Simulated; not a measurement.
# B2GdRu3, a composed functional: a self-consistent calculation at fixed positions

Program: an electronic-structure code (development build), plane waves with its own PAW datasets. The cell is a known structure type with other elements put in, then strained and with its atoms displaced. It was generated, and needn't be a real material.

## Input

Lengths are in Å, energies in eV and positions fractional. Keys for the starting density, mixing and convergence are left out.

```yaml
crystal:
  lattice:
    - [5.694303, -0.070895, -0.141362]
    - [-2.908549, 4.873781, 0.143838]
    - [-0.081421, 0.048655, 2.991205]
  atoms:
    - { symbol: B, position: [0.33757, 0.673114, 0.998793] }
    - { symbol: B, position: [0.67592, 0.329952, 0.002751] }
    - { symbol: Gd, position: [0.990463, 0.998236, 0.99963] }
    - { symbol: Ru, position: [0.50196, 0.997325, 0.485035] }
    - { symbol: Ru, position: [0.493488, 0.4965, 0.48698] }
    - { symbol: Ru, position: [0.99842, 0.500933, 0.495165] }
kpoints:
  mp_grid: { grid: [4, 4, 6], shift: [0.5, 0.0, 0.5] }
magnetization:
  spin_polarized: false
scf:
  occupations: { method: cold, width: 0.0401 }
  lower_state_search: "off"
hamiltonian:
  pseudopotentials: { kind: paw }
  xc: { exchange: { rpw86: 0.14, slater: 0.86 }, correlation: vwn5 }
basis:
  ecutwfc: 420
```

## Result

- Free energy: -26839.1533 eV per cell, -4473.1922 eV per atom (its zero depends on the PAW datasets)
- Energy extrapolated to zero smearing: -26839.1492 eV per cell
- Valence electrons: 72
- k-points at the start of the run: 48
- Spin: not polarised

Electrons near each atom are the smooth valence density's integral over a sphere (radii in Å: B 1.15, Gd 1.40, Ru 1.40). The spheres may overlap, only waves up to 11 Å⁻¹ are summed, and the values aren't ionic charges.

| Atom | Electrons |
|---|---|
| B 1 | 3.11 |
| B 2 | 3.09 |
| Gd 3 | 15.95 |
| Ru 4 | 15.46 |
| Ru 5 | 15.33 |
| Ru 6 | 15.43 |

Long-wave Fourier components of the smooth valence density, as its integral over the cell times exp(-iG·r), in electrons:

| h k l | d, Å | Re | Im |
|---|---|---|---|
| 1 -1 0 | 4.954 | -1.22 | 1.21 |
| 1 0 0 | 4.852 | -0.98 | 0.71 |
| 0 1 0 | 4.835 | -0.90 | 0.19 |
| 0 0 1 | 2.987 | -15.5 | -2.00 |
| 2 -1 0 | 2.844 | 3.16 | -0.28 |
| 1 -2 0 | 2.834 | 3.20 | 0.96 |
| 1 1 0 | 2.776 | 3.07 | 1.04 |
| 1 -1 -1 | 2.629 | 16.5 | -0.17 |
| 1 0 -1 | 2.577 | 16.2 | -0.50 |
| 0 1 1 | 2.577 | 16.3 | 0.29 |
| 1 0 1 | 2.512 | 15.8 | 1.91 |
| 0 1 -1 | 2.507 | 15.9 | -0.07 |
| 1 -1 1 | 2.493 | 15.6 | 0.57 |
| 2 -2 0 | 2.477 | 31.3 | 1.00 |

This state isn't known to be the ground state.
